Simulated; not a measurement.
# Gd4H4Ga4, r2SCAN: a self-consistent calculation at fixed positions

Program: an electronic-structure code (development build), plane waves with its own PAW datasets. The cell is a known structure type with other elements put in, at an estimated volume. It was generated, and needn't be a real material.

## Input

Lengths are in Å, energies in eV and positions fractional. Keys for the starting density, mixing and convergence are left out.

```yaml
crystal:
  lattice:
    - [6.608213, 0.0, 0.0]
    - [0.0, 3.540473, 0.0]
    - [0.0, 0.0, 8.669833]
  atoms:
    - { symbol: Gd, position: [0.22858, 0.25, 0.34132] }
    - { symbol: Gd, position: [0.27142, 0.75, 0.84132] }
    - { symbol: Gd, position: [0.72858, 0.25, 0.15868] }
    - { symbol: Gd, position: [0.77142, 0.75, 0.65868] }
    - { symbol: H, position: [0.09515, 0.25, 0.03922] }
    - { symbol: H, position: [0.40485, 0.75, 0.53922] }
    - { symbol: H, position: [0.59515, 0.25, 0.46078] }
    - { symbol: H, position: [0.90485, 0.75, 0.96078] }
    - { symbol: Ga, position: [0.08657, 0.25, 0.64842] }
    - { symbol: Ga, position: [0.41343, 0.75, 0.14842] }
    - { symbol: Ga, position: [0.58657, 0.25, 0.85158] }
    - { symbol: Ga, position: [0.91343, 0.75, 0.35158] }
kpoints:
  mp_grid: { grid: [3, 5, 2], shift: [0.5, 0.0, 0.5] }
magnetization:
  spin_polarized: false
scf:
  occupations: { method: fermi_dirac }
  lower_state_search: standard
hamiltonian:
  pseudopotentials: { kind: paw }
  xc: r2scan
basis:
  ecutwfc: 500
```

## Result

- Free energy: -52575.1767 eV per cell, -4381.2647 eV per atom (its zero depends on the PAW datasets)
- Energy extrapolated to zero smearing: -52574.9760 eV per cell
- Valence electrons: 128
- k-points at the start of the run: 6
- Spin: not polarised

Electrons near each atom are the smooth valence density's integral over a sphere (radii in Å: Gd 1.40, H 0.66, Ga 1.40). The spheres may overlap, only waves up to 11 Å⁻¹ are summed, and the values aren't ionic charges.

| Atom | Electrons |
|---|---|
| Gd 1 | 16.03 |
| Gd 2 | 16.03 |
| Gd 3 | 16.03 |
| Gd 4 | 16.03 |
| H 5 | 0.57 |
| H 6 | 0.57 |
| H 7 | 0.57 |
| H 8 | 0.57 |
| Ga 9 | 12.17 |
| Ga 10 | 12.17 |
| Ga 11 | 12.17 |
| Ga 12 | 12.17 |

Long-wave Fourier components of the smooth valence density, as its integral over the cell times exp(-iG·r), in electrons:

| h k l | d, Å | Re | Im |
|---|---|---|---|
| 1 0 1 | 5.256 | -24.4 | 0.00 |
| 1 0 -1 | 5.256 | -24.4 | 0.00 |
| 0 0 2 | 4.335 | -31.5 | 0.00 |
| 1 0 2 | 3.625 | 23.1 | 0.00 |
| 1 0 -2 | 3.625 | -23.1 | 0.00 |
| 2 0 0 | 3.304 | -24.7 | 0.00 |
| 0 1 1 | 3.278 | -8.01 | 0.00 |
| 0 1 -1 | 3.278 | 8.01 | 0.00 |
| 2 0 1 | 3.087 | 15.8 | 0.00 |
| 2 0 -1 | 3.087 | -15.8 | 0.00 |
| 1 1 1 | 2.936 | 31.6 | 0.00 |
| 1 1 -1 | 2.936 | 31.6 | 0.00 |
| 1 -1 1 | 2.936 | -31.6 | 0.00 |
| 1 -1 -1 | 2.936 | -31.6 | 0.00 |

This state isn't known to be the ground state.
